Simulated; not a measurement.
# Ti2S4Li2, r2SCAN: a self-consistent calculation at fixed positions

Program: an electronic-structure code (development build), plane waves with its own PAW datasets. The cell matches entry 1508368 of the Crystallography Open Database, at 0.986 times its volume per atom.

## Input

Lengths are in Å, energies in eV and positions fractional. Keys for the starting density, mixing and convergence are left out.

```yaml
crystal:
  lattice:
    - [3.3918605, 0.0, 5.67207777]
    - [-1.69593025, 2.93743938, 0.0]
    - [3.3918605, 0.0, -5.67207777]
  atoms:
    - { symbol: Ti, position: [0.0, 0.0, 0.0] }
    - { symbol: Ti, position: [0.5, 0.0, 0.5] }
    - { symbol: S, position: [0.29165, 0.6667, 0.04165] }
    - { symbol: S, position: [0.79165, 0.6667, 0.54165] }
    - { symbol: S, position: [0.20835, 0.3333, 0.45835] }
    - { symbol: S, position: [0.70835, 0.3333, 0.95835] }
    - { symbol: Li, position: [0.25, 0.0, 0.75] }
    - { symbol: Li, position: [0.75, 0.0, 0.25] }
kpoints:
  mp_grid: { grid: [4, 6, 4], shift: [0.0, 0.0, 0.0] }
magnetization:
  spin_polarized: true
scf:
  occupations: { method: cold, width: 0.0223 }
hamiltonian:
  pseudopotentials: { kind: paw }
  xc: r2scan
basis:
  ecutwfc: 500
```

## Result

- Free energy: -9054.8262 eV per cell, -1131.8533 eV per atom (its zero depends on the PAW datasets)
- Energy extrapolated to zero smearing: -9054.8263 eV per cell
- Valence electrons: 54
- k-points at the start of the run: 52
- Spin: collinear
- Total spin moment of the cell: about 1.2 μB

Electrons near each atom are the smooth valence density's integral over a sphere (radii in Å: Ti 1.40, S 1.32, Li 1.40). The spheres may overlap, only waves up to 11 Å⁻¹ are summed, and the values aren't ionic charges. The spin moments are the program's own, from other spheres that don't overlap.

| Atom | Electrons | Spin moment, μB |
|---|---|---|
| Ti 1 | 11.19 | 0.45 |
| Ti 2 | 11.19 | 0.45 |
| S 3 | 5.60 | 0.00 |
| S 4 | 5.60 | 0.00 |
| S 5 | 5.60 | 0.00 |
| S 6 | 5.60 | 0.00 |
| Li 7 | 3.27 | 0.01 |
| Li 8 | 3.27 | 0.01 |

Long-wave Fourier components of the smooth valence density, as its integral over the cell times exp(-iG·r), in electrons:

| h k l | d, Å | Re | Im |
|---|---|---|---|
| 1 0 -1 | 5.672 | 15.2 | 0.00 |
| 0 1 0 | 2.937 | 12.9 | 0.00 |
| 1 0 1 | 2.937 | 12.9 | 0.00 |
| 1 -1 1 | 2.937 | 12.9 | 0.00 |
| 2 0 -2 | 2.836 | 7.69 | 0.00 |
| 1 1 -1 | 2.608 | 16.4 | 0.00 |
| 1 -1 -1 | 2.608 | 2.41 | 0.00 |
| 0 0 2 | 2.608 | 16.4 | 0.00 |
| 0 1 -2 | 2.608 | 2.41 | 0.00 |
| 2 0 0 | 2.608 | 2.41 | 0.00 |
| 2 -1 0 | 2.608 | 16.4 | 0.00 |
| 2 -1 -2 | 2.040 | 14.5 | 0.00 |
| 2 1 -2 | 2.040 | 14.7 | 0.00 |
| 1 1 -3 | 2.040 | 14.5 | 0.00 |

This state isn't known to be the ground state.
